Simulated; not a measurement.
# N4H8MnCl2, PBE: a self-consistent calculation at fixed positions

Program: an electronic-structure code (development build), plane waves with its own PAW datasets. The cell is a slab in vacuum. It was generated, and needn't be a real material.

## Input

Lengths are in Å, energies in eV and positions fractional. Keys for the starting density, mixing and convergence are left out.

```yaml
crystal:
  lattice:
    - [6.001631, 0.0, 0.0]
    - [0.786608, -5.967565, 0.0]
    - [0.0, 0.0, 13.693517]
  atoms:
    - { symbol: "N", position: [0.853943, 0.258011, 0.016249] }
    - { symbol: "N", position: [0.856728, 0.249536, 0.239814] }
    - { symbol: "N", position: [0.243943, 0.867929, 0.243975] }
    - { symbol: "N", position: [0.259234, 0.852587, 0.01303] }
    - { symbol: H, position: [0.096922, 0.458336, 0.267025] }
    - { symbol: H, position: [0.783699, 0.140764, 0.280464] }
    - { symbol: H, position: [0.123576, 0.809747, 0.289131] }
    - { symbol: H, position: [0.433232, 0.122741, 0.273249] }
    - { symbol: Mn, position: [0.050616, 0.06568, 0.131942] }
    - { symbol: Cl, position: [0.338014, 0.339677, 0.126465] }
    - { symbol: Cl, position: [0.779287, 0.781922, 0.129925] }
    - { symbol: H, position: [0.759201, 0.381482, 0.036666] }
    - { symbol: H, position: [0.717156, 0.37043, 0.218077] }
    - { symbol: H, position: [0.361084, 0.736697, 0.218061] }
    - { symbol: H, position: [0.385528, 0.738823, 0.038889] }
kpoints:
  mp_grid: { grid: [3, 3, 1], shift: [0.0, 0.5, 0.0] }
magnetization:
  spin_polarized: false
scf:
  occupations: { method: fermi_dirac }
  lower_state_search: "off"
hamiltonian:
  pseudopotentials: { kind: paw }
  xc: pbe
basis:
  ecutwfc: 420
```

## Result

- Free energy: -7709.9663 eV per cell, -513.9978 eV per atom (its zero depends on the PAW datasets)
- Energy extrapolated to zero smearing: -7709.8282 eV per cell
- Valence electrons: 57
- k-points at the start of the run: 5
- Spin: not polarised

Electrons near each atom are the smooth valence density's integral over a sphere (radii in Å: N 1.02, H 0.66, Mn 1.40, Cl 1.28). The spheres may overlap, only waves up to 11 Å⁻¹ are summed, and the values aren't ionic charges.

| Atom | Electrons |
|---|---|
| N 1 | 4.70 |
| N 2 | 5.05 |
| N 3 | 5.01 |
| N 4 | 4.56 |
| H 5 | 0.38 |
| H 6 | 0.98 |
| H 7 | 0.90 |
| H 8 | 0.38 |
| Mn 9 | 14.14 |
| Cl 10 | 6.04 |
| Cl 11 | 6.10 |
| H 12 | 1.17 |
| H 13 | 0.85 |
| H 14 | 0.89 |
| H 15 | 0.97 |

Long-wave Fourier components of the smooth valence density, as its integral over the cell times exp(-iG·r), in electrons:

| h k l | d, Å | Re | Im |
|---|---|---|---|
| 0 0 1 | 13.694 | 31.3 | -37.3 |
| 0 0 2 | 6.847 | -5.13 | -28.8 |
| 0 1 0 | 5.968 | 15.3 | -6.82 |
| 1 0 0 | 5.950 | 15.7 | -5.39 |
| 0 1 1 | 5.471 | 3.62 | -14.3 |
| 0 1 -1 | 5.471 | 13.4 | 6.79 |
| 1 0 1 | 5.457 | 5.28 | -13.6 |
| 1 0 -1 | 5.457 | 12.6 | 8.11 |
| 0 0 3 | 4.564 | -9.27 | -5.36 |
| 1 1 0 | 4.519 | 17.1 | -13.4 |
| 0 1 2 | 4.499 | -6.51 | -8.26 |
| 0 1 -2 | 4.499 | 2.47 | 10.5 |
| 1 0 2 | 4.491 | -4.59 | -9.29 |
| 1 0 -2 | 4.491 | 0.73 | 10.8 |

This state isn't known to be the ground state.
